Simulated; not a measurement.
# Pb4Y2, PBE: a self-consistent calculation at fixed positions

Program: an electronic-structure code (development build), plane waves with its own PAW datasets. The cell is strained, with displaced atoms. It was generated, and needn't be a real material.

## Input

Lengths are in Å, energies in eV and positions fractional. Keys for the starting density, mixing and convergence are left out.

```yaml
crystal:
  lattice:
    - [4.746967, 0.050373, 0.194169]
    - [2.28237, -8.470102, -0.163615]
    - [-0.189902, -0.140962, -4.3767]
  atoms:
    - { symbol: Pb, position: [0.433792, 0.097864, 0.73677] }
    - { symbol: Pb, position: [0.474977, 0.882309, 0.212121] }
    - { symbol: "Y", position: [0.136081, 0.772135, 0.810303] }
    - { symbol: "Y", position: [0.922902, 0.158568, 0.254135] }
    - { symbol: Pb, position: [0.736326, 0.478174, 0.756025] }
    - { symbol: Pb, position: [0.134763, 0.469633, 0.236223] }
kpoints:
  mp_grid: { grid: [4, 2, 4], shift: [0.5, 0.5, 0.5] }
magnetization:
  spin_polarized: false
scf:
  occupations: { method: fermi_dirac }
  lower_state_search: "off"
hamiltonian:
  pseudopotentials: { kind: paw }
  xc: pbe
basis:
  ecutwfc: 420
```

## Result

- Free energy: -55322.9377 eV per cell, -9220.4896 eV per atom (its zero depends on the PAW datasets)
- Energy extrapolated to zero smearing: -55322.8828 eV per cell
- Valence electrons: 78
- k-points at the start of the run: 16
- Spin: not polarised

Electrons near each atom are the smooth valence density's integral over a sphere (radii in Å: Pb 1.40, Y 1.40). The spheres may overlap, only waves up to 11 Å⁻¹ are summed, and the values aren't ionic charges.

| Atom | Electrons |
|---|---|
| Pb 1 | 12.21 |
| Pb 2 | 12.31 |
| Y 3 | 8.89 |
| Y 4 | 8.87 |
| Pb 5 | 12.12 |
| Pb 6 | 12.15 |

Long-wave Fourier components of the smooth valence density, as its integral over the cell times exp(-iG·r), in electrons:

| h k l | d, Å | Re | Im |
|---|---|---|---|
| 0 1 0 | 8.482 | 1.33 | -1.45 |
| 1 0 0 | 4.580 | -2.12 | -5.50 |
| 1 1 0 | 4.539 | -9.64 | -9.47 |
| 0 0 1 | 4.359 | 5.33 | -0.27 |
| 0 2 0 | 4.241 | 13.2 | 2.33 |
| 0 1 1 | 3.978 | -0.58 | 2.43 |
| 0 1 -1 | 3.784 | 0.68 | 6.24 |
| 1 -1 0 | 3.661 | -20.7 | -2.39 |
| 1 2 0 | 3.599 | -2.94 | 1.35 |
| 1 0 -1 | 3.323 | 6.03 | 5.47 |
| 1 1 -1 | 3.248 | 1.27 | -4.94 |
| 0 2 1 | 3.138 | 8.36 | 3.08 |
| 1 1 1 | 3.049 | 0.13 | 4.14 |
| 1 0 1 | 3.015 | -4.83 | -8.49 |

This state isn't known to be the ground state.
